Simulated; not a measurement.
# Lu2Ga2Os2, a composed functional: a self-consistent calculation at fixed positions

Program: an electronic-structure code (development build), plane waves with its own PAW datasets. The cell is a known structure type with other elements put in, then strained and with its atoms displaced. It was generated, and needn't be a real material.

## Input

Lengths are in Å, energies in eV and positions fractional. Keys for the starting density, mixing and convergence are left out.

```yaml
crystal:
  lattice:
    - [2.042817, 3.625471, -0.047937]
    - [-2.037525, 3.622416, -0.004712]
    - [-0.07244, -0.050941, 6.979551]
  atoms:
    - { symbol: Lu, position: [0.003011, 0.011627, 0.002876] }
    - { symbol: Lu, position: [0.994456, 0.967402, 0.525348] }
    - { symbol: Ga, position: [0.326067, 0.304841, 0.297982] }
    - { symbol: Ga, position: [0.332378, 0.317897, 0.693051] }
    - { symbol: Os, position: [0.640913, 0.660851, 0.22119] }
    - { symbol: Os, position: [0.650499, 0.659797, 0.781018] }
kpoints:
  mp_grid: { grid: [5, 5, 3], shift: [0.5, 0.0, 0.0] }
magnetization:
  spin_polarized: false
scf:
  occupations: { method: gaussian, width: 0.0175 }
  lower_state_search: "off"
hamiltonian:
  pseudopotentials: { kind: paw }
  xc: { exchange: r2scan, correlation: pbesol }
basis:
  ecutwfc: 500
```

## Result

- Free energy: -59923.3252 eV per cell, -9987.2209 eV per atom (its zero depends on the PAW datasets)
- Energy extrapolated to zero smearing: -59923.3251 eV per cell
- Valence electrons: 108
- k-points at the start of the run: 38
- Spin: not polarised

Electrons near each atom are the smooth valence density's integral over a sphere (radii in Å: Lu 1.40, Ga 1.40, Os 1.40). The spheres may overlap, only waves up to 11 Å⁻¹ are summed, and the values aren't ionic charges.

| Atom | Electrons |
|---|---|
| Lu 1 | 23.16 |
| Lu 2 | 23.16 |
| Ga 3 | 12.70 |
| Ga 4 | 12.80 |
| Os 5 | 15.11 |
| Os 6 | 15.13 |

Long-wave Fourier components of the smooth valence density, as its integral over the cell times exp(-iG·r), in electrons:

| h k l | d, Å | Re | Im |
|---|---|---|---|
| 0 0 1 | 6.978 | -2.11 | 2.98 |
| 1 1 0 | 3.624 | 17.2 | -2.16 |
| 1 0 0 | 3.557 | 15.1 | -0.20 |
| 0 1 0 | 3.553 | 18.3 | 2.19 |
| 0 0 2 | 3.489 | 1.20 | -7.21 |
| 1 1 -1 | 3.235 | 4.72 | -17.1 |
| 1 0 -1 | 3.202 | 1.70 | 4.56 |
| 1 1 1 | 3.197 | 1.79 | -11.1 |
| 0 1 1 | 3.181 | -0.05 | 5.64 |
| 0 1 -1 | 3.152 | 1.92 | 2.03 |
| 1 0 1 | 3.137 | 0.19 | 9.96 |
| 1 1 -2 | 2.532 | 40.4 | 10.5 |
| 1 0 -2 | 2.523 | 45.1 | 5.48 |
| 0 1 2 | 2.503 | 41.8 | -2.48 |

This state isn't known to be the ground state.
